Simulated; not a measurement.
# Rh2ORb4, PBE: a self-consistent calculation at fixed positions

Program: an electronic-structure code (development build), plane waves with its own PAW datasets. The cell is a known structure type with other elements put in, at an estimated volume. It was generated, and needn't be a real material.

## Input

Lengths are in Å, energies in eV and positions fractional. Keys for the starting density, mixing and convergence are left out.

```yaml
crystal:
  lattice:
    - [0.0, 5.17602391, 0.0]
    - [5.17602391, 0.0, 0.0]
    - [2.58801196, 2.58801196, -8.20044186]
  atoms:
    - { symbol: Rh, position: [0.35614, 0.35614, 0.28772], spin: 1, spin_axis: [1.0, 0.0, 0.0] }
    - { symbol: Rh, position: [0.64386, 0.64386, 0.71228], spin: 1, spin_axis: [-0.5, 0.86602, 0.0] }
    - { symbol: O, position: [0.0, 0.0, 0.0] }
    - { symbol: Rb, position: [0.15489, 0.15489, 0.69022] }
    - { symbol: Rb, position: [0.84511, 0.84511, 0.30978] }
    - { symbol: Rb, position: [0.5, 0.0, 0.0] }
    - { symbol: Rb, position: [0.0, 0.5, 0.0] }
kpoints:
  mp_grid: { grid: [4, 4, 3], shift: [0.0, 0.0, 0.5] }
magnetization:
  noncollinear: true
  spin_orbit: false
scf:
  occupations: { method: fermi_dirac }
hamiltonian:
  pseudopotentials: { kind: paw }
  xc: pbe
total_charge: -1
basis:
  ecutwfc: 420
```

## Result

- Free energy: -26429.7437 eV per cell, -3775.6777 eV per atom (its zero depends on the PAW datasets)
- Energy extrapolated to zero smearing: -26429.5064 eV per cell
- Valence electrons: 77
- k-points at the start of the run: 17
- Spin: spinor wavefunctions
- Total spin moment of the cell: about (1.3, 2.3, 0.0) μB

Electrons near each atom are the smooth valence density's integral over a sphere (radii in Å: Rh 1.40, O 0.95, Rb 1.40). The spheres may overlap, only waves up to 11 Å⁻¹ are summed, and the values aren't ionic charges. The spin moments are the program's own, under a smooth weight round each atom that overlaps its neighbours', so an atom can show some of a neighbour's spin and they needn't add up to the total.

| Atom | Electrons | Spin moment (x, y, z), μB |
|---|---|---|
| Rh 1 | 15.97 | 0.42, 0.73, 0.00 |
| Rh 2 | 15.97 | 0.42, 0.73, 0.00 |
| O 3 | 5.62 | 0.06, 0.10, 0.00 |
| Rb 4 | 7.54 | 0.01, 0.01, 0.00 |
| Rb 5 | 7.54 | 0.01, 0.01, 0.00 |
| Rb 6 | 7.58 | 0.01, 0.01, 0.00 |
| Rb 7 | 7.58 | 0.01, 0.01, 0.00 |

Long-wave Fourier components of the smooth valence density, as its integral over the cell times exp(-iG·r), in electrons:

| h k l | d, Å | Re | Im |
|---|---|---|---|
| 0 0 1 | 8.200 | 8.49 | 0.00 |
| 0 1 0 | 4.936 | -4.73 | 0.00 |
| 0 1 1 | 4.936 | -4.73 | 0.00 |
| 1 0 0 | 4.936 | -4.73 | 0.00 |
| 1 0 1 | 4.936 | -4.73 | 0.00 |
| 0 0 2 | 4.100 | -14.9 | 0.00 |
| 0 1 2 | 3.759 | 17.9 | 0.00 |
| 1 0 2 | 3.759 | 17.9 | 0.00 |
| 0 1 -1 | 3.759 | 17.9 | 0.00 |
| 1 0 -1 | 3.759 | 17.9 | 0.00 |
| 1 1 1 | 3.660 | 30.1 | 0.00 |
| 1 -1 0 | 3.660 | 30.1 | 0.00 |
| 1 -1 1 | 3.342 | -13.4 | 0.00 |
| 1 -1 -1 | 3.342 | -13.4 | 0.00 |

This state isn't known to be the ground state.
